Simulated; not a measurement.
# ZrOs3, PBE0: a self-consistent calculation at fixed positions

Program: an electronic-structure code (development build), plane waves with its own PAW datasets. The cell is a known structure type with other elements put in, at an estimated volume. It was generated, and needn't be a real material.

## Input

Lengths are in Å, energies in eV and positions fractional. Keys for the starting density, mixing and convergence are left out.

```yaml
crystal:
  lattice:
    - [3.99398659, 0.0, 0.0]
    - [0.0, 3.99398659, 0.0]
    - [0.0, 0.0, 3.99398659]
  atoms:
    - { symbol: Zr, position: [0.0, 0.0, 0.0] }
    - { symbol: Os, position: [0.0, 0.5, 0.5], spin: 2.0 }
    - { symbol: Os, position: [0.5, 0.0, 0.5], spin: 2.0 }
    - { symbol: Os, position: [0.5, 0.5, 0.0], spin: 2.0 }
kpoints:
  mp_grid: { grid: [5, 5, 5], shift: [0, 0, 0] }
magnetization:
  spin_polarized: true
scf:
  occupations: { method: cold, width: 0.0416 }
hamiltonian:
  pseudopotentials: { kind: paw }
  xc: pbe0
basis:
  ecutwfc: 420
```

## Result

- Free energy: -38335.1550 eV per cell, -9583.7887 eV per atom (its zero depends on the PAW datasets)
- Energy extrapolated to zero smearing: -38335.1549 eV per cell
- Valence electrons: 60
- k-points at the start of the run: 10
- Spin: collinear
- Total spin moment of the cell: about 2.4 μB

Electrons near each atom are the smooth valence density's integral over a sphere (radii in Å: Zr 1.40, Os 1.40). The spheres may overlap, only waves up to 11 Å⁻¹ are summed, and the values aren't ionic charges. The spin moments are the program's own, from other spheres that don't overlap.

| Atom | Electrons | Spin moment, μB |
|---|---|---|
| Zr 1 | 10.35 | -0.01 |
| Os 2 | 14.94 | 0.70 |
| Os 3 | 14.94 | 0.70 |
| Os 4 | 14.94 | 0.70 |

Long-wave Fourier components of the smooth valence density, as its integral over the cell times exp(-iG·r), in electrons:

| h k l | d, Å | Re | Im |
|---|---|---|---|
| 0 0 1 | 3.994 | -3.62 | 0.00 |
| 0 1 0 | 3.994 | -3.62 | 0.00 |
| 1 0 0 | 3.994 | -3.62 | 0.00 |
| 0 1 1 | 2.824 | -3.04 | 0.00 |
| 0 1 -1 | 2.824 | -3.04 | 0.00 |
| 1 0 1 | 2.824 | -3.04 | 0.00 |
| 1 0 -1 | 2.824 | -3.04 | 0.00 |
| 1 1 0 | 2.824 | -3.04 | 0.00 |
| 1 -1 0 | 2.824 | -3.04 | 0.00 |
| 1 1 1 | 2.306 | 23.4 | 0.00 |
| 1 1 -1 | 2.306 | 23.4 | 0.00 |
| 1 -1 1 | 2.306 | 23.4 | 0.00 |
| 1 -1 -1 | 2.306 | 23.4 | 0.00 |
| 0 0 2 | 1.997 | 18.1 | 0.00 |

This state isn't known to be the ground state.
